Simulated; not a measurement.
# Zn4Au2Cu2SrMg2P2, r2SCAN: a self-consistent calculation at fixed positions

Program: an electronic-structure code (development build), plane waves with its own PAW datasets. The cell is a stack of two films. It was generated, and needn't be a real material.

## Input

Lengths are in Å, energies in eV and positions fractional. Keys for the starting density, mixing and convergence are left out.

```yaml
crystal:
  lattice:
    - [4.451925, 0.002125, -0.002472]
    - [2.224122, -3.873861, 0.00705]
    - [-0.008598, -0.033281, 15.561488]
  atoms:
    - { symbol: Zn, position: [0.694107, 0.454323, 0.210775] }
    - { symbol: Zn, position: [0.094011, 0.732853, 0.443617] }
    - { symbol: Zn, position: [0.092835, 0.77661, 0.100193] }
    - { symbol: Zn, position: [0.420689, 0.142962, 0.323514] }
    - { symbol: Au, position: [0.38712, 0.098385, 0.15488] }
    - { symbol: Au, position: [0.866563, 0.343086, 0.371342] }
    - { symbol: Cu, position: [0.769569, 0.394602, 0.999833] }
    - { symbol: Cu, position: [0.128441, 0.782386, 0.270159] }
    - { symbol: Sr, position: [0.140815, 0.64897, 0.634892] }
    - { symbol: Mg, position: [0.466512, 0.928879, 0.947708] }
    - { symbol: Mg, position: [0.782366, 0.269348, 0.822263] }
    - { symbol: P, position: [0.491768, 0.944545, 0.780276] }
    - { symbol: P, position: [0.705613, 0.337169, 0.540545] }
kpoints:
  mp_grid: { grid: [5, 5, 2], shift: [0.5, 0.0, 0.5] }
magnetization:
  spin_polarized: false
scf:
  occupations: { method: fermi_dirac }
  lower_state_search: "off"
hamiltonian:
  pseudopotentials: { kind: paw }
  xc: r2scan
basis:
  ecutwfc: 500
```

## Result

- Free energy: -61820.1036 eV per cell, -4755.3926 eV per atom (its zero depends on the PAW datasets)
- Energy extrapolated to zero smearing: -61820.0394 eV per cell
- Valence electrons: 164
- k-points at the start of the run: 25
- Spin: not polarised

Electrons near each atom are the smooth valence density's integral over a sphere (radii in Å: Zn 1.40, Au 1.40, Cu 1.40, Sr 1.40, Mg 1.40, P 1.39). The spheres may overlap, only waves up to 11 Å⁻¹ are summed, and the values aren't ionic charges.

| Atom | Electrons |
|---|---|
| Zn 1 | 11.32 |
| Zn 2 | 11.08 |
| Zn 3 | 11.17 |
| Zn 4 | 11.48 |
| Au 5 | 17.92 |
| Au 6 | 18.06 |
| Cu 7 | 18.35 |
| Cu 8 | 18.52 |
| Sr 9 | 8.07 |
| Mg 10 | 8.97 |
| Mg 11 | 8.90 |
| P 12 | 4.47 |
| P 13 | 4.36 |

Long-wave Fourier components of the smooth valence density, as its integral over the cell times exp(-iG·r), in electrons:

| h k l | d, Å | Re | Im |
|---|---|---|---|
| 0 0 1 | 15.561 | 13.6 | -55.4 |
| 0 0 2 | 7.781 | -11.0 | 9.99 |
| 0 0 3 | 5.187 | 12.6 | 1.63 |
| 0 0 4 | 3.890 | 0.06 | 0.17 |
| 0 1 0 | 3.875 | -4.60 | -6.31 |
| 1 0 0 | 3.862 | 10.0 | 3.44 |
| 1 1 0 | 3.859 | 21.8 | -12.1 |
| 0 1 1 | 3.764 | 8.31 | -10.9 |
| 0 1 -1 | 3.756 | 4.34 | -4.65 |
| 1 0 -1 | 3.751 | -3.22 | 19.1 |
| 1 1 1 | 3.746 | -2.50 | -24.3 |
| 1 0 1 | 3.745 | -33.7 | 5.36 |
| 1 1 -1 | 3.744 | -5.09 | -17.1 |
| 0 1 2 | 3.474 | 2.34 | -2.57 |

This state isn't known to be the ground state.
